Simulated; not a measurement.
# SmO6Ba2Re, a composed functional: a self-consistent calculation at fixed positions

Program: an electronic-structure code (development build), plane waves with its own PAW datasets. The cell is a slab in vacuum. It was generated, and needn't be a real material.

## Input

Lengths are in Å, energies in eV and positions fractional. Keys for the starting density, mixing and convergence are left out.

```yaml
crystal:
  lattice:
    - [5.924185, 0.0, 0.0]
    - [2.894506, -5.517081, 0.0]
    - [0.0, 0.0, 13.893123]
  atoms:
    - { symbol: Sm, position: [0.613382, 0.624601, 0.135569], spin: 5.0 }
    - { symbol: O, position: [0.458632, 0.433688, 0.222946], spin: 0.0 }
    - { symbol: O, position: [0.298922, 0.793326, 0.047904], spin: 0.0 }
    - { symbol: O, position: [0.780588, 0.805505, 0.03942], spin: 0.0 }
    - { symbol: O, position: [0.944985, 0.483592, 0.222095], spin: 0.0 }
    - { symbol: O, position: [0.800285, 0.311963, 0.048137], spin: 0.0 }
    - { symbol: O, position: [0.501202, 0.93419, 0.231628], spin: 0.0 }
    - { symbol: Ba, position: [0.294906, 0.276247, 0.043476], spin: 0.0 }
    - { symbol: Ba, position: [0.995821, 0.918147, 0.233058], spin: 0.0 }
    - { symbol: Re, position: [0.325417, 0.284628, 0.324249], spin: 2.0 }
kpoints:
  mp_grid: { grid: [4, 3, 1], shift: [0.5, 0.0, 0.0] }
magnetization:
  spin_polarized: true
scf:
  occupations: { method: fermi_dirac }
hamiltonian:
  pseudopotentials: { kind: paw }
  xc: { exchange: b88, correlation: none }
basis:
  ecutwfc: 420
```

## Result

- Free energy: -34106.3498 eV per cell, -3410.6350 eV per atom (its zero depends on the PAW datasets)
- Energy extrapolated to zero smearing: -34106.2115 eV per cell
- Valence electrons: 87
- k-points at the start of the run: 6
- Spin: collinear
- Total spin moment of the cell: about 7.0 μB

Electrons near each atom are the smooth valence density's integral over a sphere (radii in Å: Sm 1.40, O 0.95, Ba 1.40, Re 1.40). The spheres may overlap, only waves up to 11 Å⁻¹ are summed, and the values aren't ionic charges. The spin moments are the program's own, from other spheres that don't overlap.

| Atom | Electrons | Spin moment, μB |
|---|---|---|
| Sm 1 | 14.24 | 4.35 |
| O 2 | 5.63 | 0.00 |
| O 3 | 5.49 | -0.55 |
| O 4 | 5.38 | -0.81 |
| O 5 | 5.55 | -0.15 |
| O 6 | 5.48 | -0.59 |
| O 7 | 5.55 | -0.07 |
| Ba 8 | 7.27 | 0.01 |
| Ba 9 | 7.29 | 0.02 |
| Re 10 | 13.04 | 1.97 |

Long-wave Fourier components of the smooth valence density, as its integral over the cell times exp(-iG·r), in electrons:

| h k l | d, Å | Re | Im |
|---|---|---|---|
| 0 0 1 | 13.893 | 33.6 | -59.0 |
| 0 0 2 | 6.947 | -12.3 | -23.5 |
| 0 1 0 | 5.517 | -11.2 | -1.12 |
| 1 0 0 | 5.246 | -14.8 | -2.34 |
| 1 1 0 | 5.193 | -10.1 | -3.75 |
| 0 1 1 | 5.128 | -6.41 | 19.1 |
| 0 1 -1 | 5.128 | -3.41 | 1.49 |
| 1 0 1 | 4.908 | -6.95 | 20.8 |
| 1 0 -1 | 4.908 | -1.29 | -1.79 |
| 1 1 1 | 4.864 | 1.99 | -4.19 |
| 1 1 -1 | 4.864 | 4.12 | -19.8 |
| 0 0 3 | 4.631 | 6.96 | -0.92 |
| 0 1 2 | 4.320 | 18.9 | 10.1 |
| 0 1 -2 | 4.320 | -13.2 | -4.48 |

This state isn't known to be the ground state. An open f shell has many self-consistent states, and a run often ends in a higher one.
